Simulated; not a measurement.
# Sb2Mg2Yb, a composed functional: a self-consistent calculation at fixed positions

Program: an electronic-structure code (development build), plane waves with its own PAW datasets. The cell is a crystal's, with a point defect. It was generated, and needn't be a real material.

## Input

Lengths are in Å, energies in eV and positions fractional. Keys for the starting density, mixing and convergence are left out.

```yaml
crystal:
  lattice:
    - [4.694352, -0.003449, 0.004422]
    - [-2.350163, 4.057008, 0.000251]
    - [0.00717, 0.004609, 7.630704]
  atoms:
    - { symbol: Sb, position: [0.692577, 0.363722, 0.24741] }
    - { symbol: Sb, position: [0.361221, 0.660729, 0.714282] }
    - { symbol: Mg, position: [0.081739, 0.971574, 0.010929] }
    - { symbol: Mg, position: [0.722291, 0.446455, 0.679044] }
    - { symbol: Yb, position: [0.343556, 0.634331, 0.320644] }
kpoints:
  mp_grid: { grid: [3, 3, 1], shift: [0, 0, 0] }
magnetization:
  spin_polarized: false
scf:
  occupations: { method: fermi_dirac }
hamiltonian:
  pseudopotentials: { kind: paw }
  xc: { exchange: pbesol, correlation: pbesol, exx: { coeff: 0.42 } }
basis:
  ecutwfc: 420
```

## Result

The hybrid ran on the mesh above. Its free energy and density were then corrected to a 5×5×3 mesh, by adding the change that a PBEsol run showed between the two meshes.

- Free energy: -30465.2962 eV per cell, -6093.0592 eV per atom (its zero depends on the PAW datasets)
- Valence electrons: 74
- k-points at the start of the run: 5
- Spin: not polarised

Electrons near each atom are the smooth valence density's integral over a sphere (radii in Å: Sb 1.40, Mg 1.40, Yb 1.40). The spheres may overlap, only waves up to 11 Å⁻¹ are summed, and the values aren't ionic charges.

| Atom | Electrons |
|---|---|
| Sb 1 | 13.43 |
| Sb 2 | 13.35 |
| Mg 3 | 8.59 |
| Mg 4 | 9.07 |
| Yb 5 | 22.36 |

Long-wave Fourier components of the smooth valence density, as its integral over the cell times exp(-iG·r), in electrons:

| h k l | d, Å | Re | Im |
|---|---|---|---|
| 0 0 1 | 7.631 | -7.21 | -12.8 |
| 1 -1 0 | 4.066 | -8.73 | 6.47 |
| 1 0 0 | 4.060 | -16.2 | -10.1 |
| 0 1 0 | 4.055 | -25.7 | 14.1 |
| 0 0 2 | 3.815 | -29.4 | 2.29 |
| 1 -1 1 | 3.590 | 12.6 | -7.02 |
| 1 0 1 | 3.588 | 9.46 | 6.08 |
| 1 -1 -1 | 3.587 | 5.18 | -15.9 |
| 0 1 1 | 3.583 | 15.1 | -0.15 |
| 1 0 -1 | 3.581 | 16.2 | -3.13 |
| 0 1 -1 | 3.579 | 18.3 | -10.8 |
| 1 0 2 | 2.784 | 32.3 | -5.63 |
| 1 -1 2 | 2.784 | 0.01 | -11.4 |
| 1 -1 -2 | 2.781 | 29.1 | -7.71 |

This state isn't known to be the ground state.
